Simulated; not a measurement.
# O2SiPH5, r2SCAN: a self-consistent calculation at fixed positions

Program: an electronic-structure code (development build), plane waves with its own PAW datasets. The system is an isolated atom, molecule or cluster in a periodic box.

## Input

Lengths are in Å, energies in eV and positions fractional. Keys for the starting density, mixing and convergence are left out.

```yaml
crystal:
  lattice:
    - [13.487936, 0.0, 0.0]
    - [0.0, 13.255461, 0.0]
    - [0.0, 0.0, 13.29705]
  atoms:
    - { symbol: O, position: [0.568810562, 0.448335688, 0.62750018] }
    - { symbol: Si, position: [0.515580635, 0.523252521, 0.531298704] }
    - { symbol: O, position: [0.375616836, 0.538717739, 0.55410703] }
    - { symbol: P, position: [0.541637022, 0.469626556, 0.383822306] }
    - { symbol: H, position: [0.520584039, 0.403129058, 0.632691837] }
    - { symbol: H, position: [0.549606685, 0.631539416, 0.533817717] }
    - { symbol: H, position: [0.362109892, 0.493503392, 0.600515721] }
    - { symbol: H, position: [0.637890108, 0.5065787, 0.367308163] }
    - { symbol: H, position: [0.566118134, 0.368460584, 0.415064647] }
kpoints:
  mp_grid: { grid: [1, 1, 1], shift: [0.0, 0.0, 0.0] }
magnetization:
  spin_polarized: false
scf:
  occupations: { method: fermi_dirac }
  lower_state_search: "off"
hamiltonian:
  pseudopotentials: { kind: paw }
  xc: r2scan
basis:
  ecutwfc: 500
```

## Result

- Free energy: -2614.7461 eV per cell, -290.5273 eV per atom (its zero depends on the PAW datasets)
- Energy extrapolated to zero smearing: -2614.7461 eV per cell
- Valence electrons: 26
- k-points at the start of the run: 1
- Spin: not polarised

Electrons near each atom are the smooth valence density's integral over a sphere (radii in Å: O 0.95, Si 1.40, P 1.39, H 0.66). The spheres may overlap, only waves up to 11 Å⁻¹ are summed, and the values aren't ionic charges.

| Atom | Electrons |
|---|---|
| O 1 | 5.95 |
| Si 2 | 4.28 |
| O 3 | 5.89 |
| P 4 | 5.05 |
| H 5 | 1.30 |
| H 6 | 0.72 |
| H 7 | 1.32 |
| H 8 | 0.74 |
| H 9 | 0.71 |

Long-wave Fourier components of the smooth valence density, as its integral over the cell times exp(-iG·r), in electrons:

| h k l | d, Å | Re | Im |
|---|---|---|---|
| 1 0 0 | 13.488 | -21.9 | 0.68 |
| 0 0 1 | 13.297 | -20.7 | 4.07 |
| 0 1 0 | 13.255 | -23.8 | -1.23 |
| 1 0 1 | 9.469 | 18.5 | -2.82 |
| 1 0 -1 | 9.469 | 16.1 | 3.71 |
| 1 1 0 | 9.454 | 22.1 | 1.06 |
| 1 -1 0 | 9.454 | 17.8 | -1.74 |
| 0 1 1 | 9.388 | 19.0 | -3.53 |
| 0 1 -1 | 9.388 | 18.9 | 4.08 |
| 1 1 1 | 7.705 | -18.7 | 2.54 |
| 1 1 -1 | 7.705 | -16.2 | -4.90 |
| 1 -1 1 | 7.705 | -15.0 | 2.21 |
| 1 -1 -1 | 7.705 | -13.0 | -2.54 |
| 2 0 0 | 6.744 | 12.0 | -2.74 |

This state isn't known to be the ground state.
